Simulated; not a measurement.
# Pr2Ag4Si4, PBE: a self-consistent calculation at fixed positions

Program: an electronic-structure code (development build), plane waves with its own PAW datasets. The cell is strained, with displaced atoms. It was generated, and needn't be a real material.

## Input

Lengths are in Å, energies in eV and positions fractional. Keys for the starting density, mixing and convergence are left out.

```yaml
crystal:
  lattice:
    - [-2.127666, 1.942408, 5.320978]
    - [4.302501, 0.181569, -0.053294]
    - [0.363138, 8.134151, -0.000548]
  atoms:
    - { symbol: Pr, position: [0.989046, 0.955121, 0.008825], spin: 2.0 }
    - { symbol: Pr, position: [0.026488, 0.99712, 0.471306], spin: 2.0 }
    - { symbol: Ag, position: [0.514349, 0.309567, 0.637155] }
    - { symbol: Ag, position: [0.514964, 0.279102, 0.148931] }
    - { symbol: Ag, position: [0.498202, 0.747291, 0.880605] }
    - { symbol: Ag, position: [0.527134, 0.747075, 0.353663] }
    - { symbol: Si, position: [0.740509, 0.456908, 0.299478] }
    - { symbol: Si, position: [0.758371, 0.321884, 0.798101] }
    - { symbol: Si, position: [0.302104, 0.740225, 0.135103] }
    - { symbol: Si, position: [0.224882, 0.627584, 0.702807] }
kpoints:
  mp_grid: { grid: [4, 5, 3], shift: [0.0, 0.5, 0.0] }
magnetization:
  spin_polarized: true
scf:
  occupations: { method: fermi_dirac }
hamiltonian:
  pseudopotentials: { kind: paw }
  xc: pbe
basis:
  ecutwfc: 420
```

## Result

- Free energy: -46772.9420 eV per cell, -4677.2942 eV per atom (its zero depends on the PAW datasets)
- Energy extrapolated to zero smearing: -46772.7375 eV per cell
- Valence electrons: 118
- k-points at the start of the run: 31
- Spin: collinear
- Total spin moment of the cell: about 4.4 μB

Electrons near each atom are the smooth valence density's integral over a sphere (radii in Å: Pr 1.40, Ag 1.40, Si 1.40). The spheres may overlap, only waves up to 11 Å⁻¹ are summed, and the values aren't ionic charges. The spin moments are the program's own, from other spheres that don't overlap.

| Atom | Electrons | Spin moment, μB |
|---|---|---|
| Pr 1 | 10.56 | 1.98 |
| Pr 2 | 10.42 | 2.14 |
| Ag 3 | 18.41 | 0.00 |
| Ag 4 | 18.70 | 0.00 |
| Ag 5 | 18.67 | 0.00 |
| Ag 6 | 18.57 | 0.00 |
| Si 7 | 4.37 | 0.00 |
| Si 8 | 3.66 | -0.01 |
| Si 9 | 4.16 | 0.00 |
| Si 10 | 3.40 | -0.01 |

Long-wave Fourier components of the smooth valence density, as its integral over the cell times exp(-iG·r), in electrons:

| h k l | d, Å | Re | Im |
|---|---|---|---|
| 0 0 1 | 7.571 | 2.55 | -4.76 |
| 1 0 1 | 5.328 | 1.31 | 0.96 |
| 1 0 0 | 5.293 | -46.7 | 4.89 |
| 1 -1 0 | 4.010 | 18.0 | -3.68 |
| 0 1 0 | 3.941 | 2.28 | 4.74 |
| 0 1 1 | 3.854 | 4.26 | 0.84 |
| 1 0 2 | 3.789 | 19.3 | -1.22 |
| 0 0 2 | 3.785 | 0.23 | 1.28 |
| 1 0 -1 | 3.752 | -3.69 | -1.90 |
| 1 -1 1 | 3.623 | -5.71 | -0.37 |
| 1 -1 -1 | 3.470 | -2.89 | 5.41 |
| 0 1 -1 | 3.222 | 0.53 | 7.22 |
| 0 1 2 | 3.083 | -32.0 | 12.5 |
| 1 1 1 | 2.851 | -1.28 | 2.87 |

This state isn't known to be the ground state. An open f shell has many self-consistent states, and a run often ends in a higher one.
